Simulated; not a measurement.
# Br8Au8, r2SCAN: a self-consistent calculation at fixed positions

Program: an electronic-structure code (development build), plane waves with its own PAW datasets. The cell is a slab in vacuum. It was generated, and needn't be a real material.

## Input

Lengths are in Å, energies in eV and positions fractional. Keys for the starting density, mixing and convergence are left out.

```yaml
crystal:
  lattice:
    - [11.866272, 0.0, 0.0]
    - [-0.09615, -4.237317, 0.0]
    - [0.0, 0.0, 26.59038627]
  atoms:
    - { symbol: Br, position: [0.12624, 0.280831, 0.47844494] }
    - { symbol: Br, position: [0.115894, 0.31982, 0.64905777] }
    - { symbol: Br, position: [0.641009, 0.184256, 0.4791559] }
    - { symbol: Br, position: [0.617495, 0.279093, 0.64049941] }
    - { symbol: Br, position: [0.328712, 0.793583, 0.40596304] }
    - { symbol: Br, position: [0.318514, 0.79012, 0.5540698] }
    - { symbol: Br, position: [0.85338, 0.72233, 0.39408302] }
    - { symbol: Br, position: [0.816492, 0.755752, 0.56933052] }
    - { symbol: Au, position: [0.998809, 0.986392, 0.43818864] }
    - { symbol: Au, position: [0.949065, 0.013244, 0.59414357] }
    - { symbol: Au, position: [0.494277, 0.994127, 0.35094223] }
    - { symbol: Au, position: [0.504078, 0.007087, 0.5213963] }
    - { symbol: Au, position: [0.006096, 0.499433, 0.35880881] }
    - { symbol: Au, position: [0.991929, 0.440961, 0.52709242] }
    - { symbol: Au, position: [0.486169, 0.518391, 0.43792941] }
    - { symbol: Au, position: [0.451347, 0.489337, 0.60362074] }
kpoints:
  mp_grid: { grid: [2, 4, 1], shift: [0.0, 0.0, 0.0] }
magnetization:
  spin_polarized: false
scf:
  occupations: { method: fermi_dirac }
hamiltonian:
  pseudopotentials: { kind: paw }
  xc: r2scan
basis:
  ecutwfc: 500
efield:
  axis: 3
  dipole_correction: true
```

## Result

- Free energy: -127643.5011 eV per cell, -7977.7188 eV per atom (its zero depends on the PAW datasets)
- Energy extrapolated to zero smearing: -127643.3765 eV per cell
- Valence electrons: 208
- k-points at the start of the run: 6
- Spin: not polarised

Electrons near each atom are the smooth valence density's integral over a sphere (radii in Å: Br 1.40, Au 1.40). The spheres may overlap, only waves up to 11 Å⁻¹ are summed, and the values aren't ionic charges.

| Atom | Electrons |
|---|---|
| Br 1 | 6.68 |
| Br 2 | 5.93 |
| Br 3 | 6.56 |
| Br 4 | 6.07 |
| Br 5 | 6.15 |
| Br 6 | 6.16 |
| Br 7 | 6.37 |
| Br 8 | 6.81 |
| Au 9 | 18.10 |
| Au 10 | 18.25 |
| Au 11 | 17.63 |
| Au 12 | 18.12 |
| Au 13 | 17.82 |
| Au 14 | 18.05 |
| Au 15 | 17.79 |
| Au 16 | 17.83 |

Long-wave Fourier components of the smooth valence density, as its integral over the cell times exp(-iG·r), in electrons:

| h k l | d, Å | Re | Im |
|---|---|---|---|
| 0 0 1 | 26.590 | -172 | -10.1 |
| 0 0 2 | 13.295 | 87.3 | 9.53 |
| 1 0 0 | 11.863 | 1.15 | -1.27 |
| 1 0 1 | 10.834 | -3.82 | 0.67 |
| 1 0 -1 | 10.834 | 0.32 | 0.69 |
| 0 0 3 | 8.864 | -4.04 | 2.47 |
| 1 0 2 | 8.852 | 6.37 | 1.22 |
| 1 0 -2 | 8.852 | -1.32 | -0.30 |
| 1 0 3 | 7.101 | -6.42 | -2.04 |
| 1 0 -3 | 7.101 | 3.26 | 0.15 |
| 0 0 4 | 6.648 | -37.5 | -15.5 |
| 2 0 0 | 5.932 | 114 | 19.5 |
| 1 0 4 | 5.799 | 2.89 | -0.78 |
| 1 0 -4 | 5.799 | -6.29 | 1.35 |

This state isn't known to be the ground state.
